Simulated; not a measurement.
# Tb2Pd6, PBE: a self-consistent calculation at fixed positions

Program: an electronic-structure code (development build), plane waves with its own PAW datasets. The cell matches entry 1523779 of the Crystallography Open Database, at 0.993 times its volume per atom.

## Input

Lengths are in Å, energies in eV and positions fractional. Keys for the starting density, mixing and convergence are left out.

```yaml
crystal:
  lattice:
    - [4.06789648, 0.0, 0.0]
    - [0.0, 8.13579295, 0.0]
    - [0.0, 0.0, 4.06789648]
  atoms:
    - { symbol: Tb, position: [0.0, 0.0, 0.0], spin: 6.0 }
    - { symbol: Tb, position: [0.0, 0.5, 0.0], spin: -6.0 }
    - { symbol: Pd, position: [0.0, 0.25, 0.5], spin: 1.0 }
    - { symbol: Pd, position: [0.0, 0.75, 0.5], spin: -1.0 }
    - { symbol: Pd, position: [0.5, 0.0, 0.5], spin: 1.0 }
    - { symbol: Pd, position: [0.5, 0.5, 0.5], spin: -1.0 }
    - { symbol: Pd, position: [0.5, 0.25, 0.0], spin: 1.0 }
    - { symbol: Pd, position: [0.5, 0.75, 0.0], spin: -1.0 }
kpoints:
  mp_grid: { grid: [5, 3, 5], shift: [0.5, 0.0, 0.5] }
magnetization:
  spin_polarized: true
scf:
  occupations: { method: fermi_dirac }
hamiltonian:
  pseudopotentials: { kind: paw }
  xc: pbe
basis:
  ecutwfc: 420
```

## Result

- Free energy: -61731.1853 eV per cell, -7716.3982 eV per atom (its zero depends on the PAW datasets)
- Energy extrapolated to zero smearing: -61730.9845 eV per cell
- Valence electrons: 146
- k-points at the start of the run: 38 (the crystal's symmetry wasn't imposed)
- Spin: collinear
- Total spin moment of the cell: about 0.0 μB

Electrons near each atom are the smooth valence density's integral over a sphere (radii in Å: Tb 1.40, Pd 1.40). The spheres may overlap, only waves up to 11 Å⁻¹ are summed, and the values aren't ionic charges. The spin moments are the program's own, from other spheres that don't overlap.

| Atom | Electrons | Spin moment, μB |
|---|---|---|
| Tb 1 | 16.97 | 5.99 |
| Tb 2 | 16.97 | -5.99 |
| Pd 3 | 17.39 | 0.00 |
| Pd 4 | 17.39 | 0.00 |
| Pd 5 | 17.39 | 0.05 |
| Pd 6 | 17.39 | -0.05 |
| Pd 7 | 17.39 | 0.00 |
| Pd 8 | 17.39 | 0.00 |

Long-wave Fourier components of the smooth valence density, as its integral over the cell times exp(-iG·r), in electrons:

| h k l | d, Å | Re | Im |
|---|---|---|---|
| 0 0 1 | 4.068 | -0.20 | 0.00 |
| 1 0 0 | 4.068 | -0.20 | 0.00 |
| 0 2 0 | 4.068 | -0.19 | 0.00 |
| 1 0 1 | 2.876 | -0.29 | 0.00 |
| 1 0 -1 | 2.876 | -0.29 | 0.00 |
| 0 2 1 | 2.876 | -0.29 | 0.00 |
| 0 2 -1 | 2.876 | -0.29 | 0.00 |
| 1 2 0 | 2.876 | -0.29 | 0.00 |
| 1 -2 0 | 2.876 | -0.29 | 0.00 |
| 1 2 1 | 2.349 | 73.3 | 0.00 |
| 1 2 -1 | 2.349 | 73.3 | 0.00 |
| 1 -2 1 | 2.349 | 73.3 | 0.00 |
| 1 -2 -1 | 2.349 | 73.3 | 0.00 |
| 0 0 2 | 2.034 | 61.0 | 0.00 |

This state isn't known to be the ground state. An open f shell has many self-consistent states, and a run often ends in a higher one.
